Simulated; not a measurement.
# Bi3Ba2P2LaNi2, r2SCAN: a self-consistent calculation at fixed positions

Program: an electronic-structure code (development build), plane waves with its own PAW datasets. The cell is a stack of two films. It was generated, and needn't be a real material.

## Input

Lengths are in Å, energies in eV and positions fractional. Keys for the starting density, mixing and convergence are left out.

```yaml
crystal:
  lattice:
    - [6.219031, 0.078483, 0.081317]
    - [1.5183, -4.258868, 0.056962]
    - [0.148917, -0.100431, 11.719477]
  atoms:
    - { symbol: Bi, position: [0.730755, 0.89071, 0.326781] }
    - { symbol: Bi, position: [0.502436, 0.499949, 0.133037] }
    - { symbol: Bi, position: [0.965349, 0.290492, 0.530596] }
    - { symbol: Ba, position: [0.066246, 0.24065, 0.140402] }
    - { symbol: Ba, position: [0.406631, 0.577414, 0.516971] }
    - { symbol: P, position: [0.510042, 0.912551, 0.929141] }
    - { symbol: P, position: [0.802895, 0.313901, 0.736619] }
    - { symbol: La, position: [0.155409, 0.621126, 0.824487] }
    - { symbol: Ni, position: [0.598674, 0.907767, 0.76211] }
    - { symbol: Ni, position: [0.757288, 0.306312, 0.893699] }
kpoints:
  mp_grid: { grid: [3, 4, 2], shift: [0.0, 0.5, 0.5] }
magnetization:
  spin_polarized: false
scf:
  occupations: { method: fermi_dirac }
  lower_state_search: "off"
hamiltonian:
  pseudopotentials: { kind: paw }
  xc: r2scan
basis:
  ecutwfc: 500
```

## Result

- Free energy: -68638.9695 eV per cell, -6863.8970 eV per atom (its zero depends on the PAW datasets)
- Energy extrapolated to zero smearing: -68638.8735 eV per cell
- Valence electrons: 122
- k-points at the start of the run: 12
- Spin: not polarised

Electrons near each atom are the smooth valence density's integral over a sphere (radii in Å: Bi 1.40, Ba 1.40, P 1.39, La 1.40, Ni 1.38). The spheres may overlap, only waves up to 11 Å⁻¹ are summed, and the values aren't ionic charges.

| Atom | Electrons |
|---|---|
| Bi 1 | 12.81 |
| Bi 2 | 12.87 |
| Bi 3 | 12.93 |
| Ba 4 | 7.38 |
| Ba 5 | 7.39 |
| P 6 | 4.62 |
| P 7 | 5.27 |
| La 8 | 8.06 |
| Ni 9 | 17.70 |
| Ni 10 | 17.89 |

Long-wave Fourier components of the smooth valence density, as its integral over the cell times exp(-iG·r), in electrons:

| h k l | d, Å | Re | Im |
|---|---|---|---|
| 0 0 1 | 11.715 | 9.22 | 17.6 |
| 1 0 0 | 5.883 | -12.1 | 32.0 |
| 0 0 2 | 5.858 | -9.89 | 12.2 |
| 1 0 1 | 5.297 | -20.3 | 2.31 |
| 1 0 -1 | 5.219 | -2.21 | 7.07 |
| 0 1 0 | 4.277 | -5.02 | -9.58 |
| 1 0 2 | 4.190 | -8.70 | -10.6 |
| 1 1 0 | 4.158 | 5.31 | -10.8 |
| 1 0 -2 | 4.113 | 35.9 | -12.0 |
| 0 1 1 | 4.041 | -3.62 | -1.22 |
| 0 1 -1 | 3.995 | -8.42 | -11.3 |
| 1 1 1 | 3.957 | 17.1 | -3.95 |
| 0 0 3 | 3.905 | -30.1 | -1.98 |
| 1 1 -1 | 3.882 | 7.37 | 3.77 |

This state isn't known to be the ground state.
